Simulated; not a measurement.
# HgO2Rb2P, PBE: a self-consistent calculation at fixed positions

Program: an electronic-structure code (development build), plane waves with its own PAW datasets. The cell is a crystal's, with a point defect. It was generated, and needn't be a real material.

## Input

Lengths are in Å, energies in eV and positions fractional. Keys for the starting density, mixing and convergence are left out.

```yaml
crystal:
  lattice:
    - [0.086738, 4.32054, 0.065758]
    - [4.153827, 0.086738, -0.067652]
    - [2.23665, 2.090529, -7.437616]
  atoms:
    - { symbol: Hg, position: [0.012951, 0.999111, 0.007143] }
    - { symbol: O, position: [0.120007, 0.059659, 0.736095] }
    - { symbol: O, position: [0.869103, 0.923961, 0.256626] }
    - { symbol: Rb, position: [0.380804, 0.28109, 0.361504] }
    - { symbol: Rb, position: [0.682715, 0.667045, 0.666676] }
    - { symbol: P, position: [0.983946, 0.433009, 0.056985] }
kpoints:
  mp_grid: { grid: [4, 5, 3], shift: [0.5, 0.0, 0.5] }
magnetization:
  spin_polarized: false
scf:
  occupations: { method: fermi_dirac, width: 0.0103 }
  lower_state_search: "off"
hamiltonian:
  pseudopotentials: { kind: paw }
  xc: pbe
basis:
  ecutwfc: 420
```

## Result

- Free energy: -22232.7192 eV per cell, -3705.4532 eV per atom (its zero depends on the PAW datasets)
- Energy extrapolated to zero smearing: -22232.7184 eV per cell
- Valence electrons: 55
- k-points at the start of the run: 30
- Spin: not polarised

Electrons near each atom are the smooth valence density's integral over a sphere (radii in Å: Hg 1.40, O 0.95, Rb 1.40, P 1.39). The spheres may overlap, only waves up to 11 Å⁻¹ are summed, and the values aren't ionic charges.

| Atom | Electrons |
|---|---|
| Hg 1 | 19.59 |
| O 2 | 5.53 |
| O 3 | 5.65 |
| Rb 4 | 7.51 |
| Rb 5 | 7.48 |
| P 6 | 5.64 |

Long-wave Fourier components of the smooth valence density, as its integral over the cell times exp(-iG·r), in electrons:

| h k l | d, Å | Re | Im |
|---|---|---|---|
| 0 0 1 | 7.431 | 12.8 | -1.49 |
| 1 0 0 | 4.180 | 19.0 | 0.59 |
| 1 0 1 | 4.111 | 21.2 | -1.12 |
| 0 1 1 | 4.031 | 9.35 | -0.89 |
| 0 1 0 | 3.963 | 17.8 | -1.29 |
| 0 0 2 | 3.716 | 2.63 | -2.87 |
| 1 0 -1 | 3.306 | 17.2 | -0.70 |
| 0 1 2 | 3.234 | 11.1 | -1.49 |
| 1 0 2 | 3.205 | 15.1 | -7.12 |
| 0 1 -1 | 3.131 | 15.1 | 1.13 |
| 1 1 1 | 3.056 | 27.4 | -1.98 |
| 1 -1 0 | 2.931 | 26.1 | -3.45 |
| 1 1 2 | 2.828 | 1.58 | -1.22 |
| 1 1 0 | 2.824 | 8.94 | -1.28 |

This state isn't known to be the ground state.
